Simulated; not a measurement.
# RuNi3N, PBEsol: a self-consistent calculation at fixed positions

Program: an electronic-structure code (development build), plane waves with its own PAW datasets. The cell is a known structure type with other elements put in, at an estimated volume. It was generated, and needn't be a real material.

## Input

Lengths are in Å, energies in eV and positions fractional. Keys for the starting density, mixing and convergence are left out.

```yaml
crystal:
  lattice:
    - [3.744715, 0.0, 0.0]
    - [0.0, 3.744715, 0.0]
    - [0.0, 0.0, 3.744715]
  atoms:
    - { symbol: Ru, position: [0.0, 0.0, 0.0] }
    - { symbol: Ni, position: [0.0, 0.5, 0.5] }
    - { symbol: Ni, position: [0.5, 0.0, 0.5] }
    - { symbol: Ni, position: [0.5, 0.5, 0.0] }
    - { symbol: "N", position: [0.5, 0.5, 0.5] }
kpoints:
  mp_grid: { grid: [5, 5, 5], shift: [0.5, 0.5, 0.5] }
magnetization:
  spin_polarized: false
scf:
  occupations: { method: fermi_dirac, width: 0.0185 }
  lower_state_search: "off"
hamiltonian:
  pseudopotentials: { kind: paw }
  xc: pbesol
basis:
  ecutwfc: 420
```

## Result

- Free energy: -23608.5370 eV per cell, -4721.7074 eV per atom (its zero depends on the PAW datasets)
- Energy extrapolated to zero smearing: -23608.5315 eV per cell
- Valence electrons: 75
- k-points at the start of the run: 10
- Spin: not polarised

Electrons near each atom are the smooth valence density's integral over a sphere (radii in Å: Ru 1.40, Ni 1.38, N 1.02). The spheres may overlap, only waves up to 11 Å⁻¹ are summed, and the values aren't ionic charges.

| Atom | Electrons |
|---|---|
| Ru 1 | 15.03 |
| Ni 2 | 18.39 |
| Ni 3 | 18.39 |
| Ni 4 | 18.39 |
| N 5 | 5.18 |

Long-wave Fourier components of the smooth valence density, as its integral over the cell times exp(-iG·r), in electrons:

| h k l | d, Å | Re | Im |
|---|---|---|---|
| 0 0 1 | 3.745 | -7.22 | 0.00 |
| 0 1 0 | 3.745 | -7.22 | 0.00 |
| 1 0 0 | 3.745 | -7.22 | 0.00 |
| 0 1 1 | 2.648 | -1.33 | 0.00 |
| 0 1 -1 | 2.648 | -1.33 | 0.00 |
| 1 0 1 | 2.648 | -1.33 | 0.00 |
| 1 0 -1 | 2.648 | -1.33 | 0.00 |
| 1 1 0 | 2.648 | -1.33 | 0.00 |
| 1 -1 0 | 2.648 | -1.33 | 0.00 |
| 1 1 1 | 2.162 | 37.5 | 0.00 |
| 1 1 -1 | 2.162 | 37.5 | 0.00 |
| 1 -1 1 | 2.162 | 37.5 | 0.00 |
| 1 -1 -1 | 2.162 | 37.5 | 0.00 |
| 0 0 2 | 1.872 | 36.5 | 0.00 |

This state isn't known to be the ground state.
